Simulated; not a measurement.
# S6La2Mn, r2SCAN: a self-consistent calculation at fixed positions

Program: an electronic-structure code (development build), plane waves with its own PAW datasets. The cell is a known structure type with other elements put in, at an estimated volume. It was generated, and needn't be a real material.

## Input

Lengths are in Å, energies in eV and positions fractional. Keys for the starting density, mixing and convergence are left out.

```yaml
crystal:
  lattice:
    - [0.0, 4.74656409, 0.0]
    - [4.74656409, 0.0, 0.0]
    - [2.37328205, 2.37328205, -9.28069988]
  atoms:
    - { symbol: S, position: [0.31, 0.31, 0.88] }
    - { symbol: S, position: [0.69, 0.19, 0.12] }
    - { symbol: S, position: [0.81, 0.81, 0.88] }
    - { symbol: S, position: [0.19, 0.69, 0.12] }
    - { symbol: S, position: [0.75, 0.25, 0.5] }
    - { symbol: S, position: [0.25, 0.75, 0.5] }
    - { symbol: La, position: [0.174, 0.174, 0.652] }
    - { symbol: La, position: [0.826, 0.826, 0.348] }
    - { symbol: Mn, position: [0.5, 0.5, 0.0] }
kpoints:
  mp_grid: { grid: [4, 4, 2], shift: [0.5, 0.5, 0.5] }
magnetization:
  spin_polarized: false
scf:
  occupations: { method: fermi_dirac }
  lower_state_search: "off"
hamiltonian:
  pseudopotentials: { kind: paw }
  xc: r2scan
basis:
  ecutwfc: 500
```

## Result

- Free energy: -21878.5156 eV per cell, -2430.9462 eV per atom (its zero depends on the PAW datasets)
- Energy extrapolated to zero smearing: -21878.4459 eV per cell
- Valence electrons: 73
- k-points at the start of the run: 10
- Spin: not polarised

Electrons near each atom are the smooth valence density's integral over a sphere (radii in Å: S 1.32, La 1.40, Mn 1.40). The spheres may overlap, only waves up to 11 Å⁻¹ are summed, and the values aren't ionic charges.

| Atom | Electrons |
|---|---|
| S 1 | 5.46 |
| S 2 | 5.46 |
| S 3 | 5.46 |
| S 4 | 5.46 |
| S 5 | 5.53 |
| S 6 | 5.53 |
| La 7 | 8.29 |
| La 8 | 8.29 |
| Mn 9 | 15.89 |

Long-wave Fourier components of the smooth valence density, as its integral over the cell times exp(-iG·r), in electrons:

| h k l | d, Å | Re | Im |
|---|---|---|---|
| 0 0 1 | 9.281 | 8.12 | 0.00 |
| 0 0 2 | 4.640 | 18.0 | 0.00 |
| 0 1 0 | 4.599 | -6.37 | 0.00 |
| 0 1 1 | 4.599 | -6.37 | 0.00 |
| 1 0 0 | 4.599 | -6.37 | 0.00 |
| 1 0 1 | 4.599 | -6.37 | 0.00 |
| 0 1 2 | 3.766 | -22.5 | 0.00 |
| 0 1 -1 | 3.766 | -22.5 | 0.00 |
| 1 0 2 | 3.766 | -22.5 | 0.00 |
| 1 0 -1 | 3.766 | -22.5 | 0.00 |
| 1 -1 0 | 3.356 | 14.0 | 0.00 |
| 1 1 1 | 3.356 | 14.0 | 0.00 |
| 1 -1 1 | 3.156 | 11.5 | 7.94 |
| 1 -1 -1 | 3.156 | 11.5 | -7.94 |

This state isn't known to be the ground state.
